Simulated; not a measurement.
# CdF, PBE: a self-consistent calculation at fixed positions

Program: an electronic-structure code (development build), plane waves with its own PAW datasets. The cell is a known structure type with other elements put in, at an estimated volume. It was generated, and needn't be a real material.

## Input

Lengths are in Å, energies in eV and positions fractional. Keys for the starting density, mixing and convergence are left out.

```yaml
crystal:
  lattice:
    - [0.0, 2.413435, 2.413435]
    - [2.413435, 0.0, 2.413435]
    - [2.413435, 2.413435, 0.0]
  atoms:
    - { symbol: Cd, position: [0.0, 0.0, 0.0] }
    - { symbol: F, position: [0.5, 0.5, 0.5] }
kpoints:
  mp_grid: { grid: [6, 6, 6], shift: [0.0, 0.0, 0.0] }
magnetization:
  spin_polarized: false
scf:
  occupations: { method: gaussian, width: 0.0152 }
  lower_state_search: "off"
hamiltonian:
  pseudopotentials: { kind: paw }
  xc: pbe
basis:
  ecutwfc: 420
```

## Result

- Free energy: -9062.1678 eV per cell, -4531.0839 eV per atom (its zero depends on the PAW datasets)
- Energy extrapolated to zero smearing: -9062.1674 eV per cell
- Valence electrons: 27
- k-points at the start of the run: 16
- Spin: not polarised

Electrons near each atom are the smooth valence density's integral over a sphere (radii in Å: Cd 1.40, F 0.96). The spheres may overlap, only waves up to 11 Å⁻¹ are summed, and the values aren't ionic charges.

| Atom | Electrons |
|---|---|
| Cd 1 | 18.64 |
| F 2 | 6.70 |

Long-wave Fourier components of the smooth valence density, as its integral over the cell times exp(-iG·r), in electrons:

| h k l | d, Å | Re | Im |
|---|---|---|---|
| 0 0 1 | 2.787 | 7.55 | 0.00 |
| 0 1 0 | 2.787 | 7.55 | 0.00 |
| 1 0 0 | 2.787 | 7.55 | 0.00 |
| 1 1 1 | 2.787 | 7.55 | 0.00 |
| 0 1 1 | 2.413 | 16.1 | 0.00 |
| 1 0 1 | 2.413 | 16.1 | 0.00 |
| 1 1 0 | 2.413 | 16.1 | 0.00 |
| 0 1 -1 | 1.707 | 10.7 | 0.00 |
| 1 0 -1 | 1.707 | 10.7 | 0.00 |
| 1 1 2 | 1.707 | 10.7 | 0.00 |
| 1 2 1 | 1.707 | 10.7 | 0.00 |
| 1 -1 0 | 1.707 | 10.7 | 0.00 |
| 2 1 1 | 1.707 | 10.7 | 0.00 |
| 0 1 2 | 1.455 | 3.04 | 0.00 |

This state isn't known to be the ground state.
